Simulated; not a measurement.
# LuSbZn, HSE06: a self-consistent calculation at fixed positions

Program: an electronic-structure code (development build), plane waves with its own PAW datasets. The cell is a known structure type with other elements put in, then strained and with its atoms displaced. It was generated, and needn't be a real material.

## Input

Lengths are in Å, energies in eV and positions fractional. Keys for the starting density, mixing and convergence are left out.

```yaml
crystal:
  lattice:
    - [-0.013189, 3.112817, 3.192614]
    - [3.18173, 0.003047, 3.176379]
    - [3.211305, 3.126156, -0.026528]
  atoms:
    - { symbol: Lu, position: [0.481128, 0.452346, 0.518618] }
    - { symbol: Sb, position: [0.96824, 0.966531, 0.049879] }
    - { symbol: Zn, position: [0.15264, 0.228409, 0.301825] }
kpoints:
  mp_grid: { grid: [3, 3, 3], shift: [0, 0, 0] }
magnetization:
  spin_polarized: false
scf:
  occupations: { method: fermi_dirac }
hamiltonian:
  pseudopotentials: { kind: paw }
  xc: hse06
basis:
  ecutwfc: 420
```

## Result

The hybrid ran on the mesh above. Its free energy and density were then corrected to a 5×5×5 mesh, by adding the change that a PBE run showed between the two meshes.

- Free energy: -24539.9361 eV per cell, -8179.9787 eV per atom (its zero depends on the PAW datasets)
- Valence electrons: 52
- k-points at the start of the run: 14
- Spin: not polarised

Electrons near each atom are the smooth valence density's integral over a sphere (radii in Å: Lu 1.40, Sb 1.40, Zn 1.40). The spheres may overlap, only waves up to 11 Å⁻¹ are summed, and the values aren't ionic charges.

| Atom | Electrons |
|---|---|
| Lu 1 | 22.98 |
| Sb 2 | 13.31 |
| Zn 3 | 11.73 |

Long-wave Fourier components of the smooth valence density, as its integral over the cell times exp(-iG·r), in electrons:

| h k l | d, Å | Re | Im |
|---|---|---|---|
| 0 0 1 | 3.689 | -12.1 | -9.83 |
| 1 0 0 | 3.668 | -3.39 | -7.79 |
| 1 1 1 | 3.649 | -11.7 | 3.80 |
| 0 1 0 | 3.644 | -6.82 | -12.7 |
| 0 1 1 | 3.203 | 18.1 | 3.96 |
| 1 1 0 | 3.197 | 18.4 | 4.94 |
| 1 0 1 | 3.118 | 18.3 | -3.46 |
| 1 0 -1 | 2.278 | 23.8 | 12.3 |
| 1 2 1 | 2.248 | 23.9 | 13.7 |
| 1 1 2 | 2.240 | 27.2 | 1.79 |
| 0 1 -1 | 2.236 | 24.8 | 12.1 |
| 2 1 1 | 2.229 | 22.5 | 13.5 |
| 1 -1 0 | 2.228 | 26.4 | 0.63 |
| 0 1 2 | 1.937 | -3.97 | 2.30 |

This state isn't known to be the ground state.
